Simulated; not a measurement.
# O2Sb4Ba4Mn4, PBE: a self-consistent calculation at fixed positions

Program: an electronic-structure code (development build), plane waves with its own PAW datasets. The cell matches entry 7221468 of the Crystallography Open Database, at 0.998 times its volume per atom.

## Input

Lengths are in Å, energies in eV and positions fractional. Keys for the starting density, mixing and convergence are left out.

```yaml
crystal:
  lattice:
    - [4.70742838, 0.0, 0.0]
    - [-2.35371419, 4.07675291, 0.0]
    - [0.0, 0.0, 20.02905833]
  atoms:
    - { symbol: O, position: [0.3333, 0.6667, 0.75] }
    - { symbol: O, position: [0.6666, 0.3333, 0.25] }
    - { symbol: Sb, position: [0.3333, 0.6667, 0.3873] }
    - { symbol: Sb, position: [0.6666, 0.3333, 0.8873] }
    - { symbol: Sb, position: [0.3333, 0.6667, 0.1127] }
    - { symbol: Sb, position: [0.6667, 0.3334, 0.6127] }
    - { symbol: Ba, position: [0.0, 0.0, 0.25] }
    - { symbol: Ba, position: [0.0, 0.0, 0.75] }
    - { symbol: Ba, position: [0.0, 0.0, 0.0] }
    - { symbol: Ba, position: [0.0, 0.0, 0.5] }
    - { symbol: Mn, position: [0.3333, 0.6667, 0.6495], spin: 4.5 }
    - { symbol: Mn, position: [0.6666, 0.3333, 0.1495], spin: 4.5 }
    - { symbol: Mn, position: [0.3333, 0.6667, 0.8505], spin: -4.5 }
    - { symbol: Mn, position: [0.6667, 0.3334, 0.3505], spin: -4.5 }
kpoints:
  mp_grid: { grid: [5, 5, 1], shift: [0.0, 0.0, 0.0] }
magnetization:
  spin_polarized: true
scf:
  occupations: { method: fermi_dirac }
hamiltonian:
  pseudopotentials: { kind: paw }
  xc: pbe
basis:
  ecutwfc: 420
```

## Result

- Free energy: -66475.4836 eV per cell, -4748.2488 eV per atom (its zero depends on the PAW datasets)
- Energy extrapolated to zero smearing: -66475.4314 eV per cell
- Valence electrons: 172
- k-points at the start of the run: 13
- Spin: collinear
- Total spin moment of the cell: about 0.0 μB

Electrons near each atom are the smooth valence density's integral over a sphere (radii in Å: O 0.95, Sb 1.40, Ba 1.40, Mn 1.40). The spheres may overlap, only waves up to 11 Å⁻¹ are summed, and the values aren't ionic charges. The spin moments are the program's own, from other spheres that don't overlap.

| Atom | Electrons | Spin moment, μB |
|---|---|---|
| O 1 | 5.64 | 0.00 |
| O 2 | 5.64 | 0.00 |
| Sb 3 | 13.22 | 0.00 |
| Sb 4 | 13.22 | 0.00 |
| Sb 5 | 13.22 | 0.00 |
| Sb 6 | 13.22 | 0.00 |
| Ba 7 | 7.40 | 0.00 |
| Ba 8 | 7.40 | 0.00 |
| Ba 9 | 7.36 | 0.00 |
| Ba 10 | 7.36 | 0.00 |
| Mn 11 | 14.14 | 3.53 |
| Mn 12 | 14.14 | 3.53 |
| Mn 13 | 14.14 | -3.53 |
| Mn 14 | 14.14 | -3.53 |

Long-wave Fourier components of the smooth valence density, as its integral over the cell times exp(-iG·r), in electrons:

| h k l | d, Å | Re | Im |
|---|---|---|---|
| 0 0 2 | 10.014 | -20.5 | 0.00 |
| 0 0 4 | 5.007 | -51.6 | 0.00 |
| 0 1 0 | 4.077 | -30.1 | 0.01 |
| 1 0 0 | 4.077 | -30.1 | -0.01 |
| 1 -1 0 | 4.077 | -30.1 | -0.02 |
| 0 1 1 | 3.995 | -17.5 | 0.00 |
| 0 1 -1 | 3.995 | 17.5 | -0.01 |
| 1 0 1 | 3.995 | 17.5 | 0.00 |
| 1 0 -1 | 3.995 | -17.5 | -0.01 |
| 1 -1 1 | 3.995 | -17.5 | -0.01 |
| 1 -1 -1 | 3.995 | 17.5 | 0.01 |
| 0 1 2 | 3.776 | 8.73 | 0.00 |
| 0 1 -2 | 3.776 | 8.73 | 0.00 |
| 1 0 2 | 3.776 | 8.74 | 0.00 |

This state isn't known to be the ground state.
